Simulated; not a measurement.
# S5In2Zn2, r2SCAN: a self-consistent calculation at fixed positions

Program: an electronic-structure code (development build), plane waves with its own PAW datasets. The cell is strained, with displaced atoms. It was generated, and needn't be a real material.

## Input

Lengths are in Å, energies in eV and positions fractional. Keys for the starting density, mixing and convergence are left out.

```yaml
crystal:
  lattice:
    - [3.744211, 0.014275, 0.013624]
    - [-1.859743, 3.185005, 0.037295]
    - [-1.813407, 1.260939, 15.3137]
  atoms:
    - { symbol: S, position: [0.606655, 0.405209, 0.816661] }
    - { symbol: S, position: [0.464671, 0.531862, 0.410335] }
    - { symbol: S, position: [0.74518, 0.273864, 0.225788] }
    - { symbol: S, position: [0.000504, 0.003187, 0.012411] }
    - { symbol: S, position: [0.865735, 0.123711, 0.598613] }
    - { symbol: In, position: [0.101947, 0.897875, 0.318687] }
    - { symbol: In, position: [0.932187, 0.078906, 0.764277] }
    - { symbol: Zn, position: [0.70628, 0.327841, 0.073858] }
    - { symbol: Zn, position: [0.525258, 0.480318, 0.560536] }
kpoints:
  mp_grid: { grid: [6, 6, 2], shift: [0.5, 0.5, 0.5] }
magnetization:
  spin_polarized: false
scf:
  occupations: { method: fermi_dirac }
  lower_state_search: "off"
hamiltonian:
  pseudopotentials: { kind: paw }
  xc: r2scan
basis:
  ecutwfc: 500
```

## Result

- Free energy: -22409.7527 eV per cell, -2489.9725 eV per atom (its zero depends on the PAW datasets)
- Energy extrapolated to zero smearing: -22409.7399 eV per cell
- Valence electrons: 80
- k-points at the start of the run: 36
- Spin: not polarised

Electrons near each atom are the smooth valence density's integral over a sphere (radii in Å: S 1.32, In 1.40, Zn 1.40). The spheres may overlap, only waves up to 11 Å⁻¹ are summed, and the values aren't ionic charges.

| Atom | Electrons |
|---|---|
| S 1 | 5.66 |
| S 2 | 5.50 |
| S 3 | 5.45 |
| S 4 | 5.38 |
| S 5 | 5.61 |
| In 6 | 11.49 |
| In 7 | 11.87 |
| Zn 8 | 11.46 |
| Zn 9 | 11.79 |

Long-wave Fourier components of the smooth valence density, as its integral over the cell times exp(-iG·r), in electrons:

| h k l | d, Å | Re | Im |
|---|---|---|---|
| 0 0 1 | 15.301 | -5.07 | -0.52 |
| 0 0 2 | 7.651 | -3.42 | -4.39 |
| 0 0 3 | 5.100 | 4.90 | -6.48 |
| 0 0 4 | 3.825 | 5.88 | -32.3 |
| 1 0 0 | 3.237 | 2.32 | 14.8 |
| 1 -1 -1 | 3.213 | 0.85 | -14.6 |
| 1 0 -1 | 3.200 | 11.5 | 8.72 |
| 1 -1 0 | 3.184 | 12.7 | -8.83 |
| 0 1 0 | 3.178 | -0.13 | -13.8 |
| 0 1 1 | 3.172 | 10.1 | -7.62 |
| 1 0 1 | 3.135 | 1.93 | 7.95 |
| 1 -1 -2 | 3.105 | 0.48 | -7.98 |
| 0 0 5 | 3.060 | 6.07 | 7.82 |
| 0 1 -1 | 3.053 | -0.23 | -8.34 |

This state isn't known to be the ground state.
